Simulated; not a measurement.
# SO6N3Tl, r2SCAN: a self-consistent calculation at fixed positions

Program: an electronic-structure code (development build), plane waves with its own PAW datasets. The cell is a known structure type with other elements put in, at an estimated volume. It was generated, and needn't be a real material.

## Input

Lengths are in Å, energies in eV and positions fractional. Keys for the starting density, mixing and convergence are left out.

```yaml
crystal:
  lattice:
    - [3.745034, 2.162194, 3.023455]
    - [-3.745034, 2.162194, 3.023455]
    - [0.0, -4.324397, 3.023455]
  atoms:
    - { symbol: S, position: [0.0913, 0.0912, 0.0913] }
    - { symbol: O, position: [0.2946, 0.1792, 0.6661] }
    - { symbol: O, position: [0.6661, 0.2946, 0.1792] }
    - { symbol: O, position: [0.1792, 0.6661, 0.2946] }
    - { symbol: O, position: [0.9009, 0.2041, 0.7016] }
    - { symbol: O, position: [0.7016, 0.9009, 0.2041] }
    - { symbol: O, position: [0.2041, 0.7016, 0.9009] }
    - { symbol: "N", position: [0.0827, 0.1282, 0.5816] }
    - { symbol: "N", position: [0.5816, 0.0827, 0.1282] }
    - { symbol: "N", position: [0.1282, 0.5816, 0.0827] }
    - { symbol: Tl, position: [0.6251, 0.625, 0.6251] }
kpoints:
  mp_grid: { grid: [4, 4, 4], shift: [0.5, 0.5, 0.5] }
magnetization:
  spin_polarized: false
scf:
  occupations: { method: methfessel_paxton, width: 0.025 }
  lower_state_search: "off"
hamiltonian:
  pseudopotentials: { kind: paw }
  xc: r2scan
basis:
  ecutwfc: 500
```

## Result

- Free energy: -16912.9894 eV per cell, -1537.5445 eV per atom (its zero depends on the PAW datasets)
- Energy extrapolated to zero smearing: -16912.9894 eV per cell
- Valence electrons: 70
- k-points at the start of the run: 32
- Spin: not polarised

Electrons near each atom are the smooth valence density's integral over a sphere (radii in Å: S 1.32, O 0.95, N 1.02, Tl 1.40). The spheres may overlap, only waves up to 11 Å⁻¹ are summed, and the values aren't ionic charges.

| Atom | Electrons |
|---|---|
| S 1 | 4.84 |
| O 2 | 5.97 |
| O 3 | 5.97 |
| O 4 | 5.97 |
| O 5 | 6.00 |
| O 6 | 6.00 |
| O 7 | 6.00 |
| N 8 | 6.18 |
| N 9 | 6.18 |
| N 10 | 6.18 |
| Tl 11 | 11.11 |

Long-wave Fourier components of the smooth valence density, as its integral over the cell times exp(-iG·r), in electrons:

| h k l | d, Å | Re | Im |
|---|---|---|---|
| 0 0 1 | 5.276 | 1.84 | -0.58 |
| 1 0 0 | 5.276 | 1.84 | -0.58 |
| 0 1 0 | 5.276 | 1.83 | -0.58 |
| 1 0 -1 | 3.745 | -1.34 | -4.91 |
| 0 1 -1 | 3.745 | -1.34 | 4.91 |
| 1 -1 0 | 3.745 | -1.34 | 4.90 |
| 1 0 1 | 3.717 | 5.97 | -1.34 |
| 0 1 1 | 3.717 | 5.98 | -1.34 |
| 1 1 0 | 3.717 | 5.98 | -1.34 |
| 1 -1 1 | 3.054 | -14.7 | 13.1 |
| 1 -1 -1 | 3.054 | -14.7 | -13.1 |
| 1 1 -1 | 3.054 | -14.7 | 13.1 |
| 1 1 1 | 3.023 | 19.4 | 13.6 |
| 0 0 2 | 2.638 | -9.51 | -20.1 |

This state isn't known to be the ground state.
